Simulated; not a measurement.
# Si2CaCu2, PBE: a self-consistent calculation at fixed positions

Program: an electronic-structure code (development build), plane waves with its own PAW datasets. The cell is strained, with displaced atoms. It was generated, and needn't be a real material.

## Input

Lengths are in Å, energies in eV and positions fractional. Keys for the starting density, mixing and convergence are left out.

```yaml
crystal:
  lattice:
    - [-0.001383, 4.022882, -0.006307]
    - [4.00914, -0.001383, 0.006934]
    - [1.995296, 2.018555, -4.959326]
  atoms:
    - { symbol: Si, position: [0.415371, 0.423063, 0.24039] }
    - { symbol: Si, position: [0.629356, 0.600581, 0.785942] }
    - { symbol: Ca, position: [0.990516, 0.980464, 0.999943] }
    - { symbol: Cu, position: [0.73019, 0.232392, 0.521949] }
    - { symbol: Cu, position: [0.264892, 0.75512, 0.482324] }
kpoints:
  mp_grid: { grid: [5, 5, 4], shift: [0.5, 0.5, 0.0] }
magnetization:
  spin_polarized: false
scf:
  occupations: { method: fermi_dirac }
  lower_state_search: "off"
hamiltonian:
  pseudopotentials: { kind: paw }
  xc: pbe
basis:
  ecutwfc: 420
```

## Result

- Free energy: -16340.4743 eV per cell, -3268.0949 eV per atom (its zero depends on the PAW datasets)
- Energy extrapolated to zero smearing: -16340.4509 eV per cell
- Valence electrons: 56
- k-points at the start of the run: 51
- Spin: not polarised

Electrons near each atom are the smooth valence density's integral over a sphere (radii in Å: Si 1.40, Ca 1.40, Cu 1.40). The spheres may overlap, only waves up to 11 Å⁻¹ are summed, and the values aren't ionic charges.

| Atom | Electrons |
|---|---|
| Si 1 | 3.75 |
| Si 2 | 3.58 |
| Ca 3 | 8.58 |
| Cu 4 | 18.68 |
| Cu 5 | 18.71 |

Long-wave Fourier components of the smooth valence density, as its integral over the cell times exp(-iG·r), in electrons:

| h k l | d, Å | Re | Im |
|---|---|---|---|
| 0 0 1 | 4.960 | -25.3 | 0.39 |
| 1 0 1 | 3.732 | 3.59 | 0.99 |
| 1 0 0 | 3.724 | 0.39 | 0.75 |
| 0 1 0 | 3.721 | 5.82 | 1.14 |
| 0 1 1 | 3.712 | 6.01 | 1.23 |
| 1 -1 0 | 2.841 | -21.2 | 0.22 |
| 1 1 1 | 2.839 | -21.3 | -0.79 |
| 1 0 2 | 2.558 | 9.21 | 0.04 |
| 0 1 -1 | 2.555 | 0.02 | 0.30 |
| 1 0 -1 | 2.550 | 11.6 | 0.41 |
| 0 1 2 | 2.546 | 0.75 | 0.34 |
| 0 0 2 | 2.480 | 29.2 | -0.50 |
| 1 -1 1 | 2.470 | 31.0 | -1.31 |
| 1 1 0 | 2.464 | 30.7 | 2.18 |

This state isn't known to be the ground state.
